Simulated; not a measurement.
# I2O2Br2, B3LYP5: a self-consistent calculation at fixed positions

Program: an electronic-structure code (development build), plane waves with its own PAW datasets. The cell is a known structure type with other elements put in, then strained and with its atoms displaced. It was generated, and needn't be a real material.

## Input

Lengths are in Å, energies in eV and positions fractional. Keys for the starting density, mixing and convergence are left out.

```yaml
crystal:
  lattice:
    - [4.150191, 0.002936, 0.009845]
    - [0.002545, 3.592414, -0.005408]
    - [0.019568, -0.012404, 8.249208]
  atoms:
    - { symbol: I, position: [0.993715, 0.497827, 0.13382] }
    - { symbol: I, position: [0.492229, 0.002647, 0.875906] }
    - { symbol: O, position: [0.040546, 0.988059, 0.973417] }
    - { symbol: O, position: [0.47926, 0.518041, 0.033724] }
    - { symbol: Br, position: [0.994445, 0.990282, 0.339968] }
    - { symbol: Br, position: [0.506989, 0.519887, 0.657872] }
kpoints:
  mp_grid: { grid: [3, 3, 1], shift: [0, 0, 0] }
magnetization:
  spin_polarized: false
scf:
  occupations: { method: fermi_dirac, width: 0.0191 }
hamiltonian:
  pseudopotentials: { kind: paw }
  xc: b3lyp5
basis:
  ecutwfc: 420
```

## Result

The hybrid ran on the mesh above. Its free energy and density were then corrected to a 4×5×3 mesh, by adding the change that a BLYP run showed between the two meshes.

- Free energy: -21748.5480 eV per cell, -3624.7580 eV per atom (its zero depends on the PAW datasets)
- Valence electrons: 60
- k-points at the start of the run: 5
- Spin: not polarised

Electrons near each atom are the smooth valence density's integral over a sphere (radii in Å: I 1.40, O 0.95, Br 1.40). The spheres may overlap, only waves up to 11 Å⁻¹ are summed, and the values aren't ionic charges.

| Atom | Electrons |
|---|---|
| I 1 | 15.24 |
| I 2 | 15.26 |
| O 3 | 5.74 |
| O 4 | 5.72 |
| Br 5 | 6.29 |
| Br 6 | 6.24 |

Long-wave Fourier components of the smooth valence density, as its integral over the cell times exp(-iG·r), in electrons:

| h k l | d, Å | Re | Im |
|---|---|---|---|
| 0 0 1 | 8.249 | 26.0 | -0.94 |
| 1 0 0 | 4.150 | -0.13 | -1.73 |
| 0 0 2 | 4.125 | 4.64 | -0.45 |
| 1 0 1 | 3.715 | 0.28 | -23.6 |
| 1 0 -1 | 3.700 | -1.32 | 19.4 |
| 0 1 0 | 3.592 | 0.02 | 1.26 |
| 0 1 -1 | 3.297 | 0.66 | -11.5 |
| 0 1 1 | 3.290 | 0.46 | 12.1 |
| 1 0 2 | 2.933 | -0.22 | -12.9 |
| 1 0 -2 | 2.919 | -2.20 | 9.76 |
| 0 0 3 | 2.750 | -2.15 | 0.92 |
| 1 1 0 | 2.718 | -5.50 | -1.62 |
| 1 -1 0 | 2.714 | -5.68 | -1.05 |
| 0 1 -2 | 2.713 | 0.94 | -25.0 |

This state isn't known to be the ground state.
